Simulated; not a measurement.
# Cu2Zr4S8, PBEsol: a self-consistent calculation at fixed positions

Program: an electronic-structure code (development build), plane waves with its own PAW datasets. The cell is a slab in vacuum. It was generated, and needn't be a real material.

## Input

Lengths are in Å, energies in eV and positions fractional. Keys for the starting density, mixing and convergence are left out.

```yaml
crystal:
  lattice:
    - [7.348561, 0.0, 0.0]
    - [3.984255, -6.245919, 0.0]
    - [0.0, 0.0, 21.48231714]
  atoms:
    - { symbol: Cu, position: [0.261321, 0.308682, 0.50028802] }
    - { symbol: Cu, position: [0.954155, 0.954116, 0.43016617] }
    - { symbol: Zr, position: [0.750275, 0.7948, 0.60432574] }
    - { symbol: Zr, position: [0.27577, 0.780936, 0.60225906] }
    - { symbol: Zr, position: [0.76796, 0.279387, 0.59456037] }
    - { symbol: Zr, position: [0.611838, 0.618883, 0.4675343] }
    - { symbol: S, position: [0.450425, 0.451635, 0.53548443] }
    - { symbol: S, position: [0.307759, 0.791068, 0.39906632] }
    - { symbol: S, position: [0.445368, 0.933293, 0.54055111] }
    - { symbol: S, position: [0.945329, 0.952124, 0.54427634] }
    - { symbol: S, position: [0.899016, 0.491939, 0.53937225] }
    - { symbol: S, position: [0.761269, 0.786262, 0.39817716] }
    - { symbol: S, position: [0.292086, 0.291357, 0.39567426] }
    - { symbol: S, position: [0.763143, 0.323667, 0.40022443] }
kpoints:
  mp_grid: { grid: [3, 3, 1], shift: [0.0, 0.0, 0.0] }
magnetization:
  spin_polarized: false
scf:
  occupations: { method: fermi_dirac }
  lower_state_search: "off"
hamiltonian:
  pseudopotentials: { kind: paw }
  xc: pbesol
efield:
  axis: 3
  dipole_correction: true
  amplitude: -0.09
basis:
  ecutwfc: 420
```

## Result

- Free energy: -36772.3346 eV per cell, -2626.5953 eV per atom (its zero depends on the PAW datasets)
- Energy extrapolated to zero smearing: -36772.0489 eV per cell
- Valence electrons: 134
- k-points at the start of the run: 5
- Spin: not polarised

Electrons near each atom are the smooth valence density's integral over a sphere (radii in Å: Cu 1.40, Zr 1.40, S 1.32). The spheres may overlap, only waves up to 11 Å⁻¹ are summed, and the values aren't ionic charges.

| Atom | Electrons |
|---|---|
| Cu 1 | 18.56 |
| Cu 2 | 18.41 |
| Zr 3 | 10.17 |
| Zr 4 | 10.10 |
| Zr 5 | 10.22 |
| Zr 6 | 10.45 |
| S 7 | 5.57 |
| S 8 | 5.18 |
| S 9 | 5.56 |
| S 10 | 5.59 |
| S 11 | 5.63 |
| S 12 | 5.06 |
| S 13 | 4.90 |
| S 14 | 5.19 |

Long-wave Fourier components of the smooth valence density, as its integral over the cell times exp(-iG·r), in electrons:

| h k l | d, Å | Re | Im |
|---|---|---|---|
| 0 0 1 | 21.482 | -118 | 2.10 |
| 0 0 2 | 10.741 | 77.0 | -2.35 |
| 0 0 3 | 7.161 | -29.4 | 0.58 |
| 1 1 0 | 6.470 | 9.20 | 1.35 |
| 0 1 0 | 6.246 | 4.59 | 6.85 |
| 1 0 0 | 6.195 | 4.57 | 5.61 |
| 1 1 1 | 6.195 | -2.84 | -2.41 |
| 1 1 -1 | 6.195 | -9.80 | -0.95 |
| 0 1 1 | 5.998 | -5.60 | -6.84 |
| 0 1 -1 | 5.998 | 0.17 | -0.59 |
| 1 0 1 | 5.953 | -6.23 | -7.56 |
| 1 0 -1 | 5.953 | -1.35 | 1.66 |
| 1 1 2 | 5.542 | -7.09 | 4.93 |
| 1 1 -2 | 5.542 | 4.43 | -0.14 |

This state isn't known to be the ground state.
